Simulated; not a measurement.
# GdSn3, a composed functional: a self-consistent calculation at fixed positions

Program: an electronic-structure code (development build), plane waves with its own PAW datasets. The cell is a known structure type with other elements put in, then strained and with its atoms displaced. It was generated, and needn't be a real material.

## Input

Lengths are in Å, energies in eV and positions fractional. Keys for the starting density, mixing and convergence are left out.

```yaml
crystal:
  lattice:
    - [4.52714, -0.067845, -0.052942]
    - [-0.067845, 4.463722, -0.064679]
    - [-0.052942, -0.064679, 4.406174]
  atoms:
    - { symbol: Gd, position: [0.045945, 0.997541, 0.026137] }
    - { symbol: Sn, position: [0.980204, 0.556209, 0.507413] }
    - { symbol: Sn, position: [0.541384, 0.034629, 0.555116] }
    - { symbol: Sn, position: [0.442342, 0.463926, 0.939448] }
kpoints:
  mp_grid: { grid: [4, 4, 4], shift: [0.0, 0.5, 0.5] }
magnetization:
  spin_polarized: false
scf:
  occupations: { method: cold, width: 0.0685 }
hamiltonian:
  pseudopotentials: { kind: paw }
  xc: { exchange: r2scan, correlation: pbesol }
basis:
  ecutwfc: 500
```

## Result

- Free energy: -27492.8204 eV per cell, -6873.2051 eV per atom (its zero depends on the PAW datasets)
- Energy extrapolated to zero smearing: -27492.8197 eV per cell
- Valence electrons: 60
- k-points at the start of the run: 32
- Spin: not polarised

Electrons near each atom are the smooth valence density's integral over a sphere (radii in Å: Gd 1.40, Sn 1.40). The spheres may overlap, only waves up to 11 Å⁻¹ are summed, and the values aren't ionic charges.

| Atom | Electrons |
|---|---|
| Gd 1 | 16.12 |
| Sn 2 | 12.44 |
| Sn 3 | 12.50 |
| Sn 4 | 12.54 |

Long-wave Fourier components of the smooth valence density, as its integral over the cell times exp(-iG·r), in electrons:

| h k l | d, Å | Re | Im |
|---|---|---|---|
| 1 0 0 | 4.525 | 3.48 | -3.70 |
| 0 1 0 | 4.461 | 3.76 | -0.77 |
| 0 0 1 | 4.404 | 2.76 | 5.74 |
| 1 -1 0 | 3.227 | 2.86 | -5.84 |
| 1 0 -1 | 3.195 | 2.46 | -2.01 |
| 0 1 -1 | 3.182 | 2.02 | -0.41 |
| 1 1 0 | 3.129 | 1.70 | 7.58 |
| 1 0 1 | 3.118 | 2.05 | -16.0 |
| 0 1 1 | 3.088 | 4.37 | -5.13 |
| 1 -1 1 | 2.608 | 27.6 | -0.34 |
| 1 -1 -1 | 2.598 | 29.0 | 2.66 |
| 1 1 -1 | 2.597 | 30.2 | -1.76 |
| 1 1 1 | 2.506 | 23.1 | -4.98 |
| 2 0 0 | 2.262 | 22.3 | -1.73 |

This state isn't known to be the ground state.
